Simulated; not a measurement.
# AsSnAg2Se4, r2SCAN: a self-consistent calculation at fixed positions

Program: an electronic-structure code (development build), plane waves with its own PAW datasets. The cell is a known structure type with other elements put in, at an estimated volume. It was generated, and needn't be a real material.

## Input

Lengths are in Å, energies in eV and positions fractional. Keys for the starting density, mixing and convergence are left out.

```yaml
crystal:
  lattice:
    - [0.0, 5.991928, 0.0]
    - [5.991928, 0.0, 0.0]
    - [2.995964, 2.995964, -5.720517]
  atoms:
    - { symbol: As, position: [0.0, 0.0, 0.0] }
    - { symbol: Sn, position: [0.5, 0.5, 0.0] }
    - { symbol: Ag, position: [0.25, 0.75, 0.5] }
    - { symbol: Ag, position: [0.75, 0.25, 0.5] }
    - { symbol: Se, position: [0.377, 0.377, 0.736] }
    - { symbol: Se, position: [0.623, 0.113, 0.264] }
    - { symbol: Se, position: [0.887, 0.887, 0.736] }
    - { symbol: Se, position: [0.113, 0.623, 0.264] }
kpoints:
  mp_grid: { grid: [4, 4, 3], shift: [0.0, 0.0, 0.0] }
magnetization:
  spin_polarized: false
scf:
  occupations: { method: fermi_dirac }
  lower_state_search: "off"
hamiltonian:
  pseudopotentials: { kind: paw }
  xc: r2scan
basis:
  ecutwfc: 500
```

## Result

- Free energy: -48023.8710 eV per cell, -6002.9839 eV per atom (its zero depends on the PAW datasets)
- Energy extrapolated to zero smearing: -48023.8358 eV per cell
- Valence electrons: 131
- k-points at the start of the run: 17
- Spin: not polarised

Electrons near each atom are the smooth valence density's integral over a sphere (radii in Å: As 1.40, Sn 1.40, Ag 1.40, Se 1.40). The spheres may overlap, only waves up to 11 Å⁻¹ are summed, and the values aren't ionic charges.

| Atom | Electrons |
|---|---|
| As 1 | 13.84 |
| Sn 2 | 12.21 |
| Ag 3 | 18.25 |
| Ag 4 | 18.25 |
| Se 5 | 15.16 |
| Se 6 | 15.16 |
| Se 7 | 15.16 |
| Se 8 | 15.16 |

Long-wave Fourier components of the smooth valence density, as its integral over the cell times exp(-iG·r), in electrons:

| h k l | d, Å | Re | Im |
|---|---|---|---|
| 0 0 1 | 5.721 | -13.8 | 0.00 |
| 0 1 0 | 5.308 | 2.69 | 0.00 |
| 0 1 1 | 5.308 | 2.69 | 0.00 |
| 1 0 0 | 5.308 | 2.69 | 0.00 |
| 1 0 1 | 5.308 | 2.69 | 0.00 |
| 1 1 1 | 4.237 | -8.50 | 0.00 |
| 1 -1 0 | 4.237 | -8.50 | 0.00 |
| 1 1 0 | 3.405 | 47.1 | 46.8 |
| 1 1 2 | 3.405 | 47.1 | -46.8 |
| 1 -1 1 | 3.405 | 47.1 | 46.8 |
| 1 -1 -1 | 3.405 | 47.1 | -46.8 |
| 0 1 2 | 3.217 | 0.71 | 0.00 |
| 0 1 -1 | 3.217 | 0.70 | 0.00 |
| 1 0 2 | 3.217 | 0.71 | 0.00 |

This state isn't known to be the ground state.
